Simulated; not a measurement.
# Li7Ca4Yb, r2SCAN +U: a self-consistent calculation at fixed positions

Program: an electronic-structure code (development build), plane waves with its own PAW datasets. The cell is a crystal's, with a point defect. It was generated, and needn't be a real material.

## Input

Lengths are in Å, energies in eV and positions fractional. Keys for the starting density, mixing and convergence are left out.

```yaml
crystal:
  lattice:
    - [6.456498, -0.018797, 0.08778]
    - [-3.244528, 5.586295, -0.011591]
    - [0.143111, 0.060805, 10.384847]
  atoms:
    - { symbol: Li, position: [0.164943, 0.353217, 0.245099] }
    - { symbol: Li, position: [0.826332, 0.185056, 0.755478] }
    - { symbol: Li, position: [0.666803, 0.83948, 0.242697] }
    - { symbol: Li, position: [0.822492, 0.657423, 0.744194] }
    - { symbol: Li, position: [0.159083, 0.833449, 0.254895] }
    - { symbol: Li, position: [0.317682, 0.155574, 0.75506] }
    - { symbol: Ca, position: [0.321196, 0.66912, 0.062816] }
    - { symbol: Ca, position: [0.662303, 0.334026, 0.555135] }
    - { symbol: Ca, position: [0.329342, 0.655692, 0.438035] }
    - { symbol: Ca, position: [0.659246, 0.33677, 0.93474] }
    - { symbol: Li, position: [0.989575, 0.001626, 0.992558] }
    - { symbol: Yb, position: [0.016175, 0.998202, 0.497336] }
kpoints:
  mp_grid: { grid: [3, 3, 2], shift: [0.5, 0.5, 0.5] }
magnetization:
  spin_polarized: false
scf:
  occupations: { method: fermi_dirac }
hamiltonian:
  pseudopotentials: { kind: paw }
  xc: r2scan
  hubbard:
    projectors: all-electron-ortho-atomic
    sites: [{ species: Yb, l: f, u_eff: 6.99 }]
basis:
  ecutwfc: 500
```

## Result

- Free energy: -22521.8719 eV per cell, -1876.8227 eV per atom (its zero depends on the PAW datasets)
- Energy extrapolated to zero smearing: -22521.6935 eV per cell
- Valence electrons: 85
- k-points at the start of the run: 9
- Spin: not polarised

Electrons near each atom are the smooth valence density's integral over a sphere (radii in Å: Li 1.40, Ca 1.40, Yb 1.40). The spheres may overlap, only waves up to 11 Å⁻¹ are summed, and the values aren't ionic charges.

| Atom | Electrons |
|---|---|
| Li 1 | 2.61 |
| Li 2 | 2.59 |
| Li 3 | 2.57 |
| Li 4 | 2.60 |
| Li 5 | 2.60 |
| Li 6 | 2.58 |
| Ca 7 | 8.38 |
| Ca 8 | 8.40 |
| Ca 9 | 8.41 |
| Ca 10 | 8.39 |
| Li 11 | 2.43 |
| Yb 12 | 22.05 |

Eigenvalues of the Hubbard occupation matrices (for one spin):

- Yb 12 4f: 1.00 1.00 1.00 1.00 1.00 1.00 1.00

Long-wave Fourier components of the smooth valence density, as its integral over the cell times exp(-iG·r), in electrons:

| h k l | d, Å | Re | Im |
|---|---|---|---|
| 0 0 1 | 10.381 | -20.2 | -0.50 |
| 1 -1 0 | 5.601 | 9.56 | -2.84 |
| 0 1 0 | 5.577 | 8.87 | 0.10 |
| 1 0 0 | 5.572 | 10.0 | -2.57 |
| 0 0 2 | 5.191 | 30.4 | 1.50 |
| 1 0 1 | 4.971 | -31.6 | 1.16 |
| 1 -1 1 | 4.967 | -3.94 | 2.60 |
| 0 1 1 | 4.937 | -3.26 | -0.11 |
| 1 -1 -1 | 4.893 | -32.3 | 2.05 |
| 0 1 -1 | 4.889 | -31.2 | 0.13 |
| 1 0 -1 | 4.850 | -3.69 | 2.57 |
| 1 0 2 | 3.855 | 9.04 | -1.72 |
| 1 -1 2 | 3.842 | 10.6 | -1.51 |
| 0 1 2 | 3.822 | 10.4 | 0.31 |

This state isn't known to be the ground state.
